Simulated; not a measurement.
# Ti2Ge2Dy2, PBE: a self-consistent calculation at fixed positions

Program: an electronic-structure code (development build), plane waves with its own PAW datasets. The cell is strained, with displaced atoms. It was generated, and needn't be a real material.

## Input

Lengths are in Å, energies in eV and positions fractional. Keys for the starting density, mixing and convergence are left out.

```yaml
crystal:
  lattice:
    - [4.040777, -0.00263, 0.002471]
    - [-0.00263, 4.051573, -0.010494]
    - [0.004658, -0.019786, 7.631311]
  atoms:
    - { symbol: Ti, position: [0.726794, 0.290417, 0.001807] }
    - { symbol: Ti, position: [0.253824, 0.771467, 0.998048] }
    - { symbol: Ge, position: [0.282021, 0.276106, 0.257208] }
    - { symbol: Ge, position: [0.722782, 0.779523, 0.738229] }
    - { symbol: Dy, position: [0.218709, 0.247659, 0.684675] }
    - { symbol: Dy, position: [0.750384, 0.758435, 0.348413] }
kpoints:
  mp_grid: { grid: [5, 5, 3], shift: [0.0, 0.0, 0.0] }
magnetization:
  spin_polarized: true
scf:
  occupations: { method: fermi_dirac }
hamiltonian:
  pseudopotentials: { kind: paw }
  xc: pbe
basis:
  ecutwfc: 420
```

## Result

- Free energy: -34803.5013 eV per cell, -5800.5836 eV per atom (its zero depends on the PAW datasets)
- Energy extrapolated to zero smearing: -34803.2699 eV per cell
- Valence electrons: 92
- k-points at the start of the run: 38
- Spin: collinear
- Total spin moment of the cell: about 9.1 μB

Electrons near each atom are the smooth valence density's integral over a sphere (radii in Å: Ti 1.40, Ge 1.40, Dy 1.40). The spheres may overlap, only waves up to 11 Å⁻¹ are summed, and the values aren't ionic charges. The spin moments are the program's own, from other spheres that don't overlap.

| Atom | Electrons | Spin moment, μB |
|---|---|---|
| Ti 1 | 10.90 | -0.24 |
| Ti 2 | 10.88 | -0.25 |
| Ge 3 | 13.12 | -0.01 |
| Ge 4 | 13.18 | -0.01 |
| Dy 5 | 17.88 | 4.75 |
| Dy 6 | 17.83 | 4.74 |

Long-wave Fourier components of the smooth valence density, as its integral over the cell times exp(-iG·r), in electrons:

| h k l | d, Å | Re | Im |
|---|---|---|---|
| 0 0 1 | 7.631 | 2.51 | 1.86 |
| 0 1 0 | 4.051 | 0.21 | 0.14 |
| 1 0 0 | 4.041 | -2.76 | 0.25 |
| 0 0 2 | 3.816 | -19.4 | 2.50 |
| 0 1 -1 | 3.586 | -4.80 | -6.00 |
| 1 0 1 | 3.573 | 1.15 | -0.21 |
| 0 1 1 | 3.571 | 1.66 | 0.70 |
| 1 0 -1 | 3.569 | -5.73 | -5.89 |
| 1 -1 0 | 2.863 | 29.0 | 2.28 |
| 1 1 0 | 2.859 | -28.4 | -0.17 |
| 0 1 -2 | 2.785 | 16.6 | 4.34 |
| 1 0 2 | 2.776 | -16.4 | 2.39 |
| 1 0 -2 | 2.772 | 17.7 | 5.54 |
| 0 1 2 | 2.771 | -19.2 | 4.53 |

This state isn't known to be the ground state. An open f shell has many self-consistent states, and a run often ends in a higher one.
